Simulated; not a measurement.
# Ti4Pd6, a composed functional: a self-consistent calculation at fixed positions

Program: an electronic-structure code (development build), plane waves with its own PAW datasets. The cell matches entry 1522188 of the Crystallography Open Database, at 0.983 times its volume per atom.

## Input

Lengths are in Å, energies in eV and positions fractional. Keys for the starting density, mixing and convergence are left out.

```yaml
crystal:
  lattice:
    - [0.0, 4.613456, 0.0]
    - [7.124012, -2.306728, 0.0]
    - [0.0, 0.0, -4.583628]
  atoms:
    - { symbol: Ti, position: [0.3, 0.2, 0.75] }
    - { symbol: Ti, position: [0.7, 0.8, 0.25] }
    - { symbol: Ti, position: [0.9, 0.2, 0.25] }
    - { symbol: Ti, position: [0.1, 0.8, 0.75] }
    - { symbol: Pd, position: [0.72, 0.0, 0.75] }
    - { symbol: Pd, position: [0.28, 0.0, 0.25] }
    - { symbol: Pd, position: [0.92, 0.4, 0.75] }
    - { symbol: Pd, position: [0.08, 0.6, 0.25] }
    - { symbol: Pd, position: [0.48, 0.4, 0.25] }
    - { symbol: Pd, position: [0.52, 0.6, 0.75] }
kpoints:
  mp_grid: { grid: [3, 2, 2], shift: [0, 0, 0] }
magnetization:
  spin_polarized: false
scf:
  occupations: { method: fermi_dirac }
hamiltonian:
  pseudopotentials: { kind: paw }
  xc:
    exchange: pbe
    correlation: pbe
    exx: { coeff: 0.345, omega: 0.182 }
basis:
  ecutwfc: 420
```

## Result

The hybrid ran on the mesh above. Its free energy and density were then corrected to a 4×3×4 mesh, by adding the change that a PBE run showed between the two meshes.

- Free energy: -51858.8385 eV per cell, -5185.8839 eV per atom (its zero depends on the PAW datasets)
- Valence electrons: 156
- k-points at the start of the run: 8
- Spin: not polarised

Electrons near each atom are the smooth valence density's integral over a sphere (radii in Å: Ti 1.40, Pd 1.40). The spheres may overlap, only waves up to 11 Å⁻¹ are summed, and the values aren't ionic charges.

| Atom | Electrons |
|---|---|
| Ti 1 | 10.85 |
| Ti 2 | 10.85 |
| Ti 3 | 10.84 |
| Ti 4 | 10.84 |
| Pd 5 | 17.64 |
| Pd 6 | 17.64 |
| Pd 7 | 17.55 |
| Pd 8 | 17.55 |
| Pd 9 | 17.55 |
| Pd 10 | 17.55 |

Long-wave Fourier components of the smooth valence density, as its integral over the cell times exp(-iG·r), in electrons:

| h k l | d, Å | Re | Im |
|---|---|---|---|
| 0 1 0 | 7.124 | -7.23 | 0.00 |
| 1 0 0 | 4.389 | 0.33 | 0.00 |
| 1 -1 0 | 4.389 | 0.33 | 0.00 |
| 0 2 0 | 3.562 | 16.2 | 0.00 |
| 1 1 0 | 3.309 | -0.03 | 0.00 |
| 1 -2 0 | 3.309 | -0.02 | 0.00 |
| 1 0 1 | 3.170 | -15.8 | 0.00 |
| 1 0 -1 | 3.170 | 15.8 | 0.00 |
| 1 -1 1 | 3.170 | -15.8 | 0.00 |
| 1 -1 -1 | 3.170 | 15.8 | 0.00 |
| 1 1 1 | 2.683 | 5.37 | 0.00 |
| 1 1 -1 | 2.683 | -5.37 | 0.00 |
| 1 -2 1 | 2.683 | 5.37 | 0.00 |
| 1 -2 -1 | 2.683 | -5.37 | 0.00 |

This state isn't known to be the ground state.
